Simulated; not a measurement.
# Cl4Se4Hg6, a composed functional: a self-consistent calculation at fixed positions

Program: an electronic-structure code (development build), plane waves with its own PAW datasets. The cell is a known structure type with other elements put in, at an estimated volume. It was generated, and needn't be a real material.

## Input

Lengths are in Å, energies in eV and positions fractional. Keys for the starting density, mixing and convergence are left out.

```yaml
crystal:
  lattice:
    - [-4.533044, 4.533044, 4.533044]
    - [4.533044, -4.533044, 4.533044]
    - [4.533044, 4.533044, -4.533044]
  atoms:
    - { symbol: Cl, position: [0.05, 0.05, 0.05] }
    - { symbol: Cl, position: [0.5, 0.0, 0.45] }
    - { symbol: Cl, position: [0.45, 0.5, 0.0] }
    - { symbol: Cl, position: [0.0, 0.45, 0.5] }
    - { symbol: Se, position: [0.56, 0.56, 0.56] }
    - { symbol: Se, position: [0.5, 0.0, 0.94] }
    - { symbol: Se, position: [0.94, 0.5, 0.0] }
    - { symbol: Se, position: [0.0, 0.94, 0.5] }
    - { symbol: Hg, position: [0.25, 0.562, 0.312] }
    - { symbol: Hg, position: [0.75, 0.938, 0.188] }
    - { symbol: Hg, position: [0.312, 0.25, 0.562] }
    - { symbol: Hg, position: [0.188, 0.75, 0.938] }
    - { symbol: Hg, position: [0.562, 0.312, 0.25] }
    - { symbol: Hg, position: [0.938, 0.188, 0.75] }
kpoints:
  mp_grid: { grid: [3, 3, 3], shift: [0.0, 0.0, 0.0] }
magnetization:
  spin_polarized: false
scf:
  occupations: { method: fermi_dirac }
  lower_state_search: "off"
hamiltonian:
  pseudopotentials: { kind: paw }
  xc: { exchange: { rpw86: 0.14, rpbe: 0.86 }, correlation: vwn5 }
basis:
  ecutwfc: 420
```

## Result

- Free energy: -110086.7353 eV per cell, -7863.3382 eV per atom (its zero depends on the PAW datasets)
- Energy extrapolated to zero smearing: -110086.7353 eV per cell
- Valence electrons: 212
- k-points at the start of the run: 4
- Spin: not polarised

Electrons near each atom are the smooth valence density's integral over a sphere (radii in Å: Cl 1.28, Se 1.40, Hg 1.40). The spheres may overlap, only waves up to 11 Å⁻¹ are summed, and the values aren't ionic charges.

| Atom | Electrons |
|---|---|
| Cl 1 | 6.24 |
| Cl 2 | 6.24 |
| Cl 3 | 6.24 |
| Cl 4 | 6.24 |
| Se 5 | 15.02 |
| Se 6 | 15.02 |
| Se 7 | 15.02 |
| Se 8 | 15.02 |
| Hg 9 | 18.55 |
| Hg 10 | 18.55 |
| Hg 11 | 18.55 |
| Hg 12 | 18.55 |
| Hg 13 | 18.55 |
| Hg 14 | 18.55 |

Long-wave Fourier components of the smooth valence density, as its integral over the cell times exp(-iG·r), in electrons:

| h k l | d, Å | Re | Im |
|---|---|---|---|
| 0 0 1 | 6.411 | 0.00 | -12.5 |
| 0 1 0 | 6.411 | 0.00 | -12.5 |
| 0 1 -1 | 6.411 | 0.00 | 12.5 |
| 1 0 0 | 6.411 | 0.00 | -12.5 |
| 1 0 -1 | 6.411 | 0.00 | -12.5 |
| 1 -1 0 | 6.411 | 0.00 | 12.5 |
| 1 1 -1 | 4.533 | -51.9 | 0.00 |
| 1 -1 1 | 4.533 | -51.9 | 0.00 |
| 1 -1 -1 | 4.533 | -51.9 | 0.00 |
| 0 1 1 | 3.701 | 16.1 | 26.7 |
| 0 1 -2 | 3.701 | 16.1 | 26.7 |
| 0 2 -1 | 3.701 | -16.1 | 26.7 |
| 1 0 1 | 3.701 | 16.1 | 26.7 |
| 1 0 -2 | 3.701 | -16.1 | -26.7 |

This state isn't known to be the ground state.
